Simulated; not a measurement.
# Hg8O4Cl4, a composed functional: a self-consistent calculation at fixed positions

Program: an electronic-structure code (development build), plane waves with its own PAW datasets. The cell matches entry 2310659 of the Crystallography Open Database, at 1.048 times its volume per atom.

## Input

Lengths are in Å, energies in eV and positions fractional. Keys for the starting density, mixing and convergence are left out.

```yaml
crystal:
  lattice:
    - [0.0, 6.013672, 0.0]
    - [2.128677, -3.006836, 5.660369]
    - [7.790834, 0.0, -5.660369]
  atoms:
    - { symbol: Hg, position: [0.5, 0.5, 0.5] }
    - { symbol: Hg, position: [0.0, 0.5, 0.0] }
    - { symbol: Hg, position: [0.594, 0.0, 0.75] }
    - { symbol: Hg, position: [0.406, 0.0, 0.25] }
    - { symbol: O, position: [0.738, 0.164, 0.964] }
    - { symbol: O, position: [0.574, 0.836, 0.536] }
    - { symbol: O, position: [0.262, 0.836, 0.036] }
    - { symbol: O, position: [0.426, 0.164, 0.464] }
    - { symbol: Cl, position: [0.47, 0.376, 0.146] }
    - { symbol: Cl, position: [0.094, 0.624, 0.354] }
    - { symbol: Cl, position: [0.53, 0.624, 0.854] }
    - { symbol: Cl, position: [0.906, 0.376, 0.646] }
    - { symbol: Hg, position: [0.244, 0.094, 0.894] }
    - { symbol: Hg, position: [0.15, 0.906, 0.606] }
    - { symbol: Hg, position: [0.756, 0.906, 0.106] }
    - { symbol: Hg, position: [0.85, 0.094, 0.394] }
kpoints:
  mp_grid: { grid: [4, 3, 2], shift: [0.0, 0.5, 0.0] }
magnetization:
  spin_polarized: false
scf:
  occupations: { method: cold, width: 0.0118 }
  lower_state_search: "off"
hamiltonian:
  pseudopotentials: { kind: paw }
  xc:
    exchange: { pbe: { weight: 1.0, kappa: 1.263, mu: 0.2321 } }
    correlation: pbe
basis:
  ecutwfc: 420
```

## Result

- Free energy: -117379.1205 eV per cell, -7336.1950 eV per atom (its zero depends on the PAW datasets)
- Energy extrapolated to zero smearing: -117379.1205 eV per cell
- Valence electrons: 212
- k-points at the start of the run: 14
- Spin: not polarised

Electrons near each atom are the smooth valence density's integral over a sphere (radii in Å: Hg 1.40, O 0.95, Cl 1.28). The spheres may overlap, only waves up to 11 Å⁻¹ are summed, and the values aren't ionic charges.

| Atom | Electrons |
|---|---|
| Hg 1 | 18.64 |
| Hg 2 | 18.64 |
| Hg 3 | 18.75 |
| Hg 4 | 18.75 |
| O 5 | 5.58 |
| O 6 | 5.58 |
| O 7 | 5.58 |
| O 8 | 5.58 |
| Cl 9 | 6.18 |
| Cl 10 | 6.18 |
| Cl 11 | 6.18 |
| Cl 12 | 6.18 |
| Hg 13 | 18.49 |
| Hg 14 | 18.49 |
| Hg 15 | 18.49 |
| Hg 16 | 18.49 |

Long-wave Fourier components of the smooth valence density, as its integral over the cell times exp(-iG·r), in electrons:

| h k l | d, Å | Re | Im |
|---|---|---|---|
| 0 1 0 | 5.830 | 52.4 | 0.00 |
| 1 0 0 | 5.345 | -19.4 | 0.00 |
| 1 -1 0 | 5.345 | -19.4 | 0.00 |
| 1 0 -1 | 4.897 | 6.63 | 0.00 |
| 1 -1 1 | 4.897 | -6.63 | 0.00 |
| 0 0 2 | 4.642 | 28.7 | 0.00 |
| 1 0 1 | 4.406 | 23.2 | 0.00 |
| 1 -1 -1 | 4.406 | -23.2 | 0.00 |
| 0 1 -2 | 4.218 | -63.9 | 0.00 |
| 1 0 -2 | 3.737 | 13.6 | 0.00 |
| 1 -1 2 | 3.737 | 13.6 | 0.00 |
| 1 1 -1 | 3.320 | -55.3 | 0.00 |
| 1 -2 1 | 3.320 | 55.3 | 0.00 |
| 1 0 2 | 3.311 | 23.8 | 0.00 |

This state isn't known to be the ground state.
